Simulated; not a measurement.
# I2Co2O8H2, PBE +U: a self-consistent calculation at fixed positions

Program: an electronic-structure code (development build), plane waves with its own PAW datasets. The cell is a known structure type with other elements put in, at an estimated volume. It was generated, and needn't be a real material.

## Input

Lengths are in Å, energies in eV and positions fractional. Keys for the starting density, mixing and convergence are left out.

```yaml
crystal:
  lattice:
    - [4.65273108, 0.0, 0.0]
    - [2.32636554, -5.59079879, 0.0]
    - [0.00208908, 0.0, -6.29835381]
  atoms:
    - { symbol: I, position: [0.77094, 0.38992, 0.6449], spin: 0.0 }
    - { symbol: I, position: [0.16086, 0.61008, 0.1449], spin: 0.0 }
    - { symbol: Co, position: [0.4641, 0.0024, 0.8962], spin: 3.0 }
    - { symbol: Co, position: [0.4665, 0.9976, 0.3962], spin: -3.0 }
    - { symbol: O, position: [0.7014, 0.1132, 0.6455], spin: 0.0 }
    - { symbol: O, position: [0.8146, 0.8868, 0.1455], spin: 0.0 }
    - { symbol: O, position: [0.0416, 0.3128, 0.4301], spin: 0.0 }
    - { symbol: O, position: [0.3544, 0.6872, 0.9301], spin: 0.0 }
    - { symbol: O, position: [0.5753, 0.3174, 0.4285], spin: 0.0 }
    - { symbol: O, position: [0.8927, 0.6826, 0.9285], spin: 0.0 }
    - { symbol: O, position: [0.2081, 0.1758, 0.1468], spin: 0.0 }
    - { symbol: O, position: [0.3839, 0.8242, 0.6468], spin: 0.0 }
    - { symbol: H, position: [0.035, 0.33, 0.14], spin: 0.0 }
    - { symbol: H, position: [0.365, 0.67, 0.64], spin: 0.0 }
  symmetry: { detect: false, time_reversal: true }
kpoints:
  mp_grid: { grid: [4, 3, 3], shift: [0.5, 0.0, 0.5] }
magnetization:
  spin_polarized: true
scf:
  occupations: { method: fermi_dirac }
  lower_state_search: "off"
hamiltonian:
  pseudopotentials: { kind: paw }
  xc: pbe
  hubbard:
    projectors: all-electron-ortho-atomic
    sites:
      - { species: Co, l: d, u_eff: 5.63 }
      - { species: O, l: p, u_eff: 6.92 }
basis:
  ecutwfc: 420
```

## Result

- Free energy: -29798.9831 eV per cell, -2128.4988 eV per atom (its zero depends on the PAW datasets)
- Energy extrapolated to zero smearing: -29798.9744 eV per cell
- Valence electrons: 118
- k-points at the start of the run: 18
- Spin: collinear
- Total spin moment of the cell: about 0.0 μB

Electrons near each atom are the smooth valence density's integral over a sphere (radii in Å: I 1.40, Co 1.39, O 0.95, H 0.66). The spheres may overlap, only waves up to 11 Å⁻¹ are summed, and the values aren't ionic charges. The spin moments are the program's own, from other spheres that don't overlap.

| Atom | Electrons | Spin moment, μB |
|---|---|---|
| I 1 | 16.25 | -0.06 |
| I 2 | 16.25 | 0.06 |
| Co 3 | 16.24 | 2.61 |
| Co 4 | 16.24 | -2.61 |
| O 5 | 5.85 | -0.31 |
| O 6 | 5.85 | 0.31 |
| O 7 | 5.88 | -0.08 |
| O 8 | 5.88 | 0.08 |
| O 9 | 5.81 | -0.67 |
| O 10 | 5.81 | 0.67 |
| O 11 | 5.95 | 0.02 |
| O 12 | 5.95 | -0.02 |
| H 13 | 1.07 | 0.00 |
| H 14 | 1.07 | 0.00 |

Long-wave Fourier components of the smooth valence density, as its integral over the cell times exp(-iG·r), in electrons:

| h k l | d, Å | Re | Im |
|---|---|---|---|
| 0 1 0 | 5.591 | 12.8 | 0.00 |
| 1 0 0 | 4.296 | -19.9 | -3.84 |
| 1 1 0 | 4.296 | -19.9 | -3.84 |
| 0 1 1 | 4.181 | 1.25 | 24.3 |
| 0 1 -1 | 4.181 | -1.25 | 24.3 |
| 1 0 1 | 3.549 | -7.71 | -25.8 |
| 1 1 1 | 3.549 | 7.71 | 25.8 |
| 1 0 -1 | 3.548 | 25.3 | -4.37 |
| 1 1 -1 | 3.548 | -25.3 | 4.37 |
| 0 0 2 | 3.149 | 8.05 | -0.07 |
| 1 2 0 | 2.909 | -41.6 | -2.99 |
| 1 -1 0 | 2.909 | -41.6 | -2.99 |
| 0 2 0 | 2.795 | 11.4 | 0.00 |
| 0 1 2 | 2.744 | 2.89 | 21.7 |

This state isn't known to be the ground state.
